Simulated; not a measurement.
# Cs2Co2Cl6, r2SCAN: a self-consistent calculation at fixed positions

Program: an electronic-structure code (development build), plane waves with its own PAW datasets. The cell is strained, with displaced atoms. It was generated, and needn't be a real material.

## Input

Lengths are in Å, energies in eV and positions fractional. Keys for the starting density, mixing and convergence are left out.

```yaml
crystal:
  lattice:
    - [7.065111, 0.059002, -0.063539]
    - [-3.481458, 6.226364, -0.033689]
    - [-0.053213, -0.063302, 5.925895]
  atoms:
    - { symbol: Cs, position: [0.379761, 0.699132, 0.73419] }
    - { symbol: Cs, position: [0.684983, 0.362308, 0.232032] }
    - { symbol: Co, position: [0.015629, 0.9969, 0.021554] }
    - { symbol: Co, position: [0.006662, 0.027965, 0.512127] }
    - { symbol: Cl, position: [0.153045, 0.871624, 0.287913] }
    - { symbol: Cl, position: [0.329567, 0.172921, 0.75016] }
    - { symbol: Cl, position: [0.121683, 0.298741, 0.259907] }
    - { symbol: Cl, position: [0.854432, 0.172113, 0.764313] }
    - { symbol: Cl, position: [0.678605, 0.843756, 0.230812] }
    - { symbol: Cl, position: [0.827192, 0.683874, 0.76593] }
kpoints:
  mp_grid: { grid: [3, 3, 3], shift: [0.5, 0.5, 0.5] }
magnetization:
  spin_polarized: false
scf:
  occupations: { method: fermi_dirac }
  lower_state_search: "off"
hamiltonian:
  pseudopotentials: { kind: paw }
  xc: r2scan
basis:
  ecutwfc: 500
```

## Result

- Free energy: -28148.7105 eV per cell, -2814.8710 eV per atom (its zero depends on the PAW datasets)
- Energy extrapolated to zero smearing: -28148.5440 eV per cell
- Valence electrons: 94
- k-points at the start of the run: 14
- Spin: not polarised

Electrons near each atom are the smooth valence density's integral over a sphere (radii in Å: Cs 1.40, Co 1.39, Cl 1.28). The spheres may overlap, only waves up to 11 Å⁻¹ are summed, and the values aren't ionic charges.

| Atom | Electrons |
|---|---|
| Cs 1 | 6.69 |
| Cs 2 | 6.69 |
| Co 3 | 16.38 |
| Co 4 | 16.44 |
| Cl 5 | 6.31 |
| Cl 6 | 6.22 |
| Cl 7 | 6.29 |
| Cl 8 | 6.24 |
| Cl 9 | 6.23 |
| Cl 10 | 6.23 |

Long-wave Fourier components of the smooth valence density, as its integral over the cell times exp(-iG·r), in electrons:

| h k l | d, Å | Re | Im |
|---|---|---|---|
| 0 1 0 | 6.254 | 33.4 | -2.68 |
| 1 0 0 | 6.194 | 32.2 | 0.57 |
| 1 -1 0 | 6.108 | 34.2 | 0.74 |
| 0 0 1 | 5.924 | 0.07 | -0.67 |
| 0 1 -1 | 4.347 | 0.73 | 3.07 |
| 1 0 -1 | 4.338 | -1.68 | 6.42 |
| 1 -1 -1 | 4.263 | 2.24 | -2.37 |
| 0 1 1 | 4.257 | -1.58 | 0.71 |
| 1 -1 1 | 4.242 | -1.33 | -3.87 |
| 1 0 1 | 4.227 | 0.25 | -1.13 |
| 1 1 0 | 3.616 | 25.8 | -9.67 |
| 1 -2 0 | 3.565 | 26.2 | 1.93 |
| 2 -1 0 | 3.532 | 25.6 | -1.86 |
| 0 2 0 | 3.127 | 10.3 | -2.30 |

This state isn't known to be the ground state.
